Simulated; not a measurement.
# Rb4Cu2Au4Br4, LDA: a self-consistent calculation at fixed positions

Program: an electronic-structure code (development build), plane waves with its own PAW datasets. The cell is a known structure type with other elements put in, at an estimated volume. It was generated, and needn't be a real material.

## Input

Lengths are in Å, energies in eV and positions fractional. Keys for the starting density, mixing and convergence are left out.

```yaml
crystal:
  lattice:
    - [0.0, 6.987015, 0.0]
    - [7.83989, -3.493507, 0.0]
    - [0.0, 0.0, -7.004381]
  atoms:
    - { symbol: Rb, position: [0.3672, 0.7344, 0.0] }
    - { symbol: Rb, position: [0.1328, 0.2656, 0.5] }
    - { symbol: Rb, position: [0.6328, 0.2656, 0.0] }
    - { symbol: Rb, position: [0.8672, 0.7344, 0.5] }
    - { symbol: Cu, position: [0.0, 0.0, 0.0] }
    - { symbol: Cu, position: [0.5, 0.0, 0.5] }
    - { symbol: Au, position: [0.221, 0.0, 0.779] }
    - { symbol: Au, position: [0.279, 0.0, 0.279] }
    - { symbol: Au, position: [0.779, 0.0, 0.221] }
    - { symbol: Au, position: [0.721, 0.0, 0.721] }
    - { symbol: Br, position: [0.1555, 0.311, 0.0] }
    - { symbol: Br, position: [0.3445, 0.689, 0.5] }
    - { symbol: Br, position: [0.8445, 0.689, 0.0] }
    - { symbol: Br, position: [0.6555, 0.311, 0.5] }
kpoints:
  mp_grid: { grid: [3, 3, 3], shift: [0.0, 0.5, 0.0] }
magnetization:
  spin_polarized: false
scf:
  occupations: { method: gaussian, width: 0.0377 }
  lower_state_search: "off"
hamiltonian:
  pseudopotentials: { kind: paw }
  xc: lda
basis:
  ecutwfc: 420
```

## Result

- Free energy: -88034.4588 eV per cell, -6288.1756 eV per atom (its zero depends on the PAW datasets)
- Energy extrapolated to zero smearing: -88034.4567 eV per cell
- Valence electrons: 178
- k-points at the start of the run: 8
- Spin: not polarised

Electrons near each atom are the smooth valence density's integral over a sphere (radii in Å: Rb 1.40, Cu 1.40, Au 1.40, Br 1.40). The spheres may overlap, only waves up to 11 Å⁻¹ are summed, and the values aren't ionic charges.

| Atom | Electrons |
|---|---|
| Rb 1 | 7.47 |
| Rb 2 | 7.47 |
| Rb 3 | 7.47 |
| Rb 4 | 7.47 |
| Cu 5 | 19.28 |
| Cu 6 | 19.28 |
| Au 7 | 17.95 |
| Au 8 | 17.95 |
| Au 9 | 17.95 |
| Au 10 | 17.95 |
| Br 11 | 6.07 |
| Br 12 | 6.07 |
| Br 13 | 6.07 |
| Br 14 | 6.07 |

Long-wave Fourier components of the smooth valence density, as its integral over the cell times exp(-iG·r), in electrons:

| h k l | d, Å | Re | Im |
|---|---|---|---|
| 0 1 0 | 7.840 | 94.5 | 0.00 |
| 1 -1 1 | 4.718 | 29.8 | 0.00 |
| 1 -1 -1 | 4.718 | 29.8 | 0.00 |
| 1 0 1 | 4.718 | 29.8 | 0.00 |
| 1 0 -1 | 4.718 | 29.8 | 0.00 |
| 0 2 0 | 3.920 | 55.1 | 0.00 |
| 1 1 1 | 3.593 | 34.3 | 0.00 |
| 1 1 -1 | 3.593 | 34.3 | 0.00 |
| 1 -2 1 | 3.593 | 34.3 | 0.00 |
| 1 -2 -1 | 3.593 | 34.3 | 0.00 |
| 0 0 2 | 3.502 | 15.8 | 0.00 |
| 2 -1 0 | 3.494 | 15.7 | 0.00 |
| 0 1 2 | 3.198 | -23.1 | 0.00 |
| 0 1 -2 | 3.198 | -23.1 | 0.00 |

This state isn't known to be the ground state.
